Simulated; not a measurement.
# Au2Ni2, PBE: a self-consistent calculation at fixed positions

Program: an electronic-structure code (development build), plane waves with its own PAW datasets. The cell is a known structure type with other elements put in, at an estimated volume. It was generated, and needn't be a real material.

## Input

Lengths are in Å, energies in eV and positions fractional. Keys for the starting density, mixing and convergence are left out.

```yaml
crystal:
  lattice:
    - [2.50881421, 2.50881421, 5.01762841]
    - [-2.50881421, 2.50881421, 0.0]
    - [2.50881421, 2.50881421, 0.0]
  atoms:
    - { symbol: Au, position: [0.25, 0.0, 0.25] }
    - { symbol: Au, position: [0.75, 0.5, 0.25] }
    - { symbol: Ni, position: [0.0, 0.0, 0.0] }
    - { symbol: Ni, position: [0.5, 0.5, 0.0] }
kpoints:
  mp_grid: { grid: [4, 5, 6], shift: [0.0, 0.0, 0.5] }
magnetization:
  spin_polarized: false
scf:
  occupations: { method: methfessel_paxton, width: 0.128 }
hamiltonian:
  pseudopotentials: { kind: paw }
  xc: pbe
basis:
  ecutwfc: 420
```

## Result

- Free energy: -37970.7668 eV per cell, -9492.6917 eV per atom (its zero depends on the PAW datasets)
- Energy extrapolated to zero smearing: -37970.7634 eV per cell
- Valence electrons: 74
- k-points at the start of the run: 36
- Spin: not polarised

Electrons near each atom are the smooth valence density's integral over a sphere (radii in Å: Au 1.40, Ni 1.38). The spheres may overlap, only waves up to 11 Å⁻¹ are summed, and the values aren't ionic charges.

| Atom | Electrons |
|---|---|
| Au 1 | 18.49 |
| Au 2 | 18.49 |
| Ni 3 | 18.90 |
| Ni 4 | 18.90 |

Long-wave Fourier components of the smooth valence density, as its integral over the cell times exp(-iG·r), in electrons:

| h k l | d, Å | Re | Im |
|---|---|---|---|
| 0 0 1 | 2.897 | 26.7 | -22.6 |
| 1 1 0 | 2.897 | 26.7 | -22.6 |
| 1 -1 0 | 2.897 | 26.7 | -22.6 |
| 2 0 1 | 2.897 | 26.7 | 22.6 |
| 1 1 1 | 2.509 | 5.25 | 0.00 |
| 1 -1 1 | 2.509 | 5.25 | 0.00 |
| 2 0 0 | 2.509 | 5.25 | 0.00 |
| 0 2 0 | 1.774 | 30.1 | 0.00 |
| 2 0 2 | 1.774 | 30.1 | 0.00 |
| 1 1 -1 | 1.774 | 30.1 | 0.00 |
| 1 -1 -1 | 1.774 | 30.1 | 0.00 |
| 3 1 1 | 1.774 | 30.1 | 0.00 |
| 3 -1 1 | 1.774 | 30.1 | 0.00 |
| 3 1 2 | 1.513 | 15.8 | -7.65 |

This state isn't known to be the ground state.
